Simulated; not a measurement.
# N2, r2SCAN: a self-consistent calculation at fixed positions

Program: an electronic-structure code (development build), plane waves with its own PAW datasets. The system is an isolated atom, molecule or cluster in a periodic box.

## Input

Lengths are in Å, energies in eV and positions fractional. Keys for the starting density, mixing and convergence are left out.

```yaml
crystal:
  lattice:
    - [9.099852, 0.0, 0.0]
    - [0.0, 9.099852, 0.0]
    - [0.0, 0.0, 9.099852]
  atoms:
    - { symbol: "N", position: [0.5, 0.5, 0.423412959], spin: 2.0 }
    - { symbol: "N", position: [0.5, 0.5, 0.576587041] }
kpoints:
  mp_grid: { grid: [1, 1, 1], shift: [0.0, 0.0, 0.0] }
magnetization:
  spin_polarized: true
scf:
  occupations: { method: fermi_dirac }
hamiltonian:
  pseudopotentials: { kind: paw }
  xc: r2scan
basis:
  ecutwfc: 500
```

## Result

- Free energy: -766.0710 eV per cell, -383.0355 eV per atom (its zero depends on the PAW datasets)
- Energy extrapolated to zero smearing: -766.0710 eV per cell
- Valence electrons: 10
- k-points at the start of the run: 1
- Spin: collinear, with every site's spin moment under 0.01 μB

Electrons near each atom are the smooth valence density's integral over a sphere (radii in Å: N 1.02). The spheres may overlap, only waves up to 11 Å⁻¹ are summed, and the values aren't ionic charges.

| Atom | Electrons |
|---|---|
| N 1 | 4.62 |
| N 2 | 4.62 |

Long-wave Fourier components of the smooth valence density, as its integral over the cell times exp(-iG·r), in electrons:

| h k l | d, Å | Re | Im |
|---|---|---|---|
| 0 0 1 | 9.100 | -8.38 | 0.00 |
| 0 1 0 | 9.100 | -9.49 | 0.00 |
| 1 0 0 | 9.100 | -9.49 | 0.00 |
| 0 1 1 | 6.435 | 7.95 | 0.00 |
| 0 1 -1 | 6.435 | 7.95 | 0.00 |
| 1 0 1 | 6.435 | 7.95 | 0.00 |
| 1 0 -1 | 6.435 | 7.95 | 0.00 |
| 1 1 0 | 6.435 | 9.00 | 0.00 |
| 1 -1 0 | 6.435 | 9.00 | 0.00 |
| 1 1 1 | 5.254 | -7.55 | 0.00 |
| 1 1 -1 | 5.254 | -7.55 | 0.00 |
| 1 -1 1 | 5.254 | -7.55 | 0.00 |
| 1 -1 -1 | 5.254 | -7.55 | 0.00 |
| 0 0 2 | 4.550 | 4.58 | 0.00 |

This state isn't known to be the ground state.
